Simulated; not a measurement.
# Te2, PBE: a self-consistent calculation at fixed positions

Program: an electronic-structure code (development build), plane waves with its own PAW datasets. The cell is a crystal's, with a point defect. It was generated, and needn't be a real material.

## Input

Lengths are in Å, energies in eV and positions fractional. Keys for the starting density, mixing and convergence are left out.

```yaml
crystal:
  lattice:
    - [1.955124, 3.349821, -0.025867]
    - [-1.935469, 3.338473, 0.017402]
    - [-0.059363, -0.006705, 5.427369]
  atoms:
    - { symbol: Te, position: [0.332791, 0.352707, 0.202035] }
    - { symbol: Te, position: [0.703816, 0.605237, 0.729721] }
kpoints:
  mp_grid: { grid: [5, 5, 4], shift: [0.0, 0.0, 0.0] }
magnetization:
  spin_polarized: false
scf:
  occupations: { method: fermi_dirac }
  lower_state_search: "off"
hamiltonian:
  pseudopotentials: { kind: paw }
  xc: pbe
basis:
  ecutwfc: 420
```

## Result

- Free energy: -13959.0339 eV per cell, -6979.5169 eV per atom (its zero depends on the PAW datasets)
- Energy extrapolated to zero smearing: -13958.9934 eV per cell
- Valence electrons: 32
- k-points at the start of the run: 51
- Spin: not polarised

Electrons near each atom are the smooth valence density's integral over a sphere (radii in Å: Te 1.40). The spheres may overlap, only waves up to 11 Å⁻¹ are summed, and the values aren't ionic charges.

| Atom | Electrons |
|---|---|
| Te 1 | 13.81 |
| Te 2 | 13.81 |

Long-wave Fourier components of the smooth valence density, as its integral over the cell times exp(-iG·r), in electrons:

| h k l | d, Å | Re | Im |
|---|---|---|---|
| 0 0 1 | 5.426 | 2.25 | 0.49 |
| 1 0 0 | 3.371 | -7.99 | 0.92 |
| 0 1 0 | 3.354 | -14.1 | -1.88 |
| 1 1 0 | 3.344 | -7.68 | -0.13 |
| 1 0 -1 | 2.890 | 15.0 | -5.12 |
| 0 1 1 | 2.876 | -13.0 | -4.68 |
| 1 1 -1 | 2.850 | -16.6 | 3.33 |
| 1 1 1 | 2.844 | 15.3 | 3.62 |
| 1 0 1 | 2.838 | -16.7 | -1.67 |
| 0 1 -1 | 2.831 | 11.4 | -0.94 |
| 0 0 2 | 2.713 | -15.2 | -6.96 |
| 1 0 -2 | 2.135 | 6.14 | -3.71 |
| 0 1 2 | 2.128 | 6.21 | 3.90 |
| 1 1 -2 | 2.109 | 2.55 | -1.11 |

This state isn't known to be the ground state.
